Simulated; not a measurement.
# Ni2F4, PBE0: a self-consistent calculation at fixed positions

Program: an electronic-structure code (development build), plane waves with its own PAW datasets. The cell matches entry 9009077 of the Crystallography Open Database, at 0.985 times its volume per atom.

## Input

Lengths are in Å, energies in eV and positions fractional. Keys for the starting density, mixing and convergence are left out.

```yaml
crystal:
  lattice:
    - [4.62658297, 0.0, 0.0]
    - [0.0, 4.62658297, 0.0]
    - [0.0, 0.0, 3.06767541]
  atoms:
    - { symbol: Ni, position: [0.0, 0.0, 0.0], spin: 2.0 }
    - { symbol: Ni, position: [0.5, 0.5, 0.5], spin: -2.0 }
    - { symbol: F, position: [0.302, 0.302, 0.0] }
    - { symbol: F, position: [0.198, 0.802, 0.5] }
    - { symbol: F, position: [0.698, 0.698, 0.0] }
    - { symbol: F, position: [0.802, 0.198, 0.5] }
kpoints:
  mp_grid: { grid: [2, 2, 2], shift: [0, 0, 0] }
magnetization:
  spin_polarized: true
scf:
  occupations: { method: gaussian, width: 0.0222 }
hamiltonian:
  pseudopotentials: { kind: paw }
  xc: pbe0
basis:
  ecutwfc: 420
```

## Result

The hybrid ran on the mesh above. Its free energy and density were then corrected to a 4×4×6 mesh, by adding the change that a PBE run showed between the two meshes.

- Free energy: -14911.9375 eV per cell, -2485.3229 eV per atom (its zero depends on the PAW datasets)
- Valence electrons: 64
- k-points at the start of the run: 6
- Spin: collinear
- Total spin moment of the cell: about 0.0 μB

Electrons near each atom are the smooth valence density's integral over a sphere (radii in Å: Ni 1.38, F 0.96). The spheres may overlap, only waves up to 11 Å⁻¹ are summed, and the values aren't ionic charges. The spin moments are the program's own, from other spheres that don't overlap.

| Atom | Electrons | Spin moment, μB |
|---|---|---|
| Ni 1 | 17.61 | 1.75 |
| Ni 2 | 17.61 | -1.75 |
| F 3 | 6.78 | -0.04 |
| F 4 | 6.78 | 0.04 |
| F 5 | 6.78 | -0.04 |
| F 6 | 6.78 | 0.04 |

Long-wave Fourier components of the smooth valence density, as its integral over the cell times exp(-iG·r), in electrons:

| h k l | d, Å | Re | Im |
|---|---|---|---|
| 1 1 0 | 3.272 | 30.1 | 0.00 |
| 1 -1 0 | 3.272 | 30.1 | 0.00 |
| 0 1 1 | 2.557 | 18.4 | 0.00 |
| 0 1 -1 | 2.557 | 18.4 | 0.00 |
| 1 0 1 | 2.557 | 18.4 | 0.00 |
| 1 0 -1 | 2.557 | 18.4 | 0.00 |
| 0 2 0 | 2.313 | 8.75 | 0.00 |
| 2 0 0 | 2.313 | 8.75 | 0.00 |
| 1 1 1 | 2.238 | -16.1 | 0.00 |
| 1 1 -1 | 2.238 | -16.1 | 0.00 |
| 1 -1 1 | 2.238 | 16.1 | 0.00 |
| 1 -1 -1 | 2.238 | 16.1 | 0.00 |
| 1 2 0 | 2.069 | 9.58 | 0.00 |
| 1 -2 0 | 2.069 | -9.58 | 0.00 |

This state isn't known to be the ground state.
